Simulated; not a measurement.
# CoGa5Pd, PBE: a self-consistent calculation at fixed positions

Program: an electronic-structure code (development build), plane waves with its own PAW datasets. The cell is a known structure type with other elements put in, then strained and with its atoms displaced. It was generated, and needn't be a real material.

## Input

Lengths are in Å, energies in eV and positions fractional. Keys for the starting density, mixing and convergence are left out.

```yaml
crystal:
  lattice:
    - [4.128065, 0.013213, -0.015763]
    - [0.013213, 4.122383, 0.005444]
    - [-0.025038, 0.008647, 6.591348]
  atoms:
    - { symbol: Co, position: [0.987216, 0.019469, 0.508117] }
    - { symbol: Ga, position: [0.480995, 0.487475, 0.000442] }
    - { symbol: Pd, position: [0.027846, 0.997452, 0.975898] }
    - { symbol: Ga, position: [0.001561, 0.528345, 0.317866] }
    - { symbol: Ga, position: [0.488459, 0.999066, 0.320799] }
    - { symbol: Ga, position: [0.996642, 0.533517, 0.709021] }
    - { symbol: Ga, position: [0.466611, 0.007145, 0.71899] }
kpoints:
  mp_grid: { grid: [4, 5, 3], shift: [0.0, 0.0, 0.5] }
magnetization:
  spin_polarized: false
scf:
  occupations: { method: fermi_dirac }
  lower_state_search: "off"
hamiltonian:
  pseudopotentials: { kind: paw }
  xc: pbe
basis:
  ecutwfc: 420
```

## Result

- Free energy: -31015.2296 eV per cell, -4430.7471 eV per atom (its zero depends on the PAW datasets)
- Energy extrapolated to zero smearing: -31015.1923 eV per cell
- Valence electrons: 100
- k-points at the start of the run: 31
- Spin: not polarised

Electrons near each atom are the smooth valence density's integral over a sphere (radii in Å: Co 1.39, Ga 1.40, Pd 1.40). The spheres may overlap, only waves up to 11 Å⁻¹ are summed, and the values aren't ionic charges.

| Atom | Electrons |
|---|---|
| Co 1 | 17.10 |
| Ga 2 | 12.00 |
| Pd 3 | 17.29 |
| Ga 4 | 12.08 |
| Ga 5 | 12.08 |
| Ga 6 | 12.18 |
| Ga 7 | 12.22 |

Long-wave Fourier components of the smooth valence density, as its integral over the cell times exp(-iG·r), in electrons:

| h k l | d, Å | Re | Im |
|---|---|---|---|
| 0 0 1 | 6.591 | -3.22 | 4.84 |
| 1 0 0 | 4.128 | 18.2 | -5.40 |
| 0 1 0 | 4.122 | 18.4 | 1.28 |
| 1 0 -1 | 3.510 | -12.5 | -6.46 |
| 0 1 1 | 3.499 | -9.98 | 2.87 |
| 0 1 -1 | 3.491 | -10.2 | -3.03 |
| 1 0 1 | 3.486 | -9.77 | -1.21 |
| 0 0 2 | 3.296 | 5.37 | 8.64 |
| 1 1 0 | 2.926 | -2.73 | 0.59 |
| 1 -1 0 | 2.908 | -2.67 | -5.73 |
| 1 1 -1 | 2.678 | 16.7 | -1.11 |
| 1 1 1 | 2.671 | 18.6 | 1.09 |
| 1 -1 -1 | 2.667 | 15.5 | -3.62 |
| 1 -1 1 | 2.653 | 20.2 | -0.94 |

This state isn't known to be the ground state.
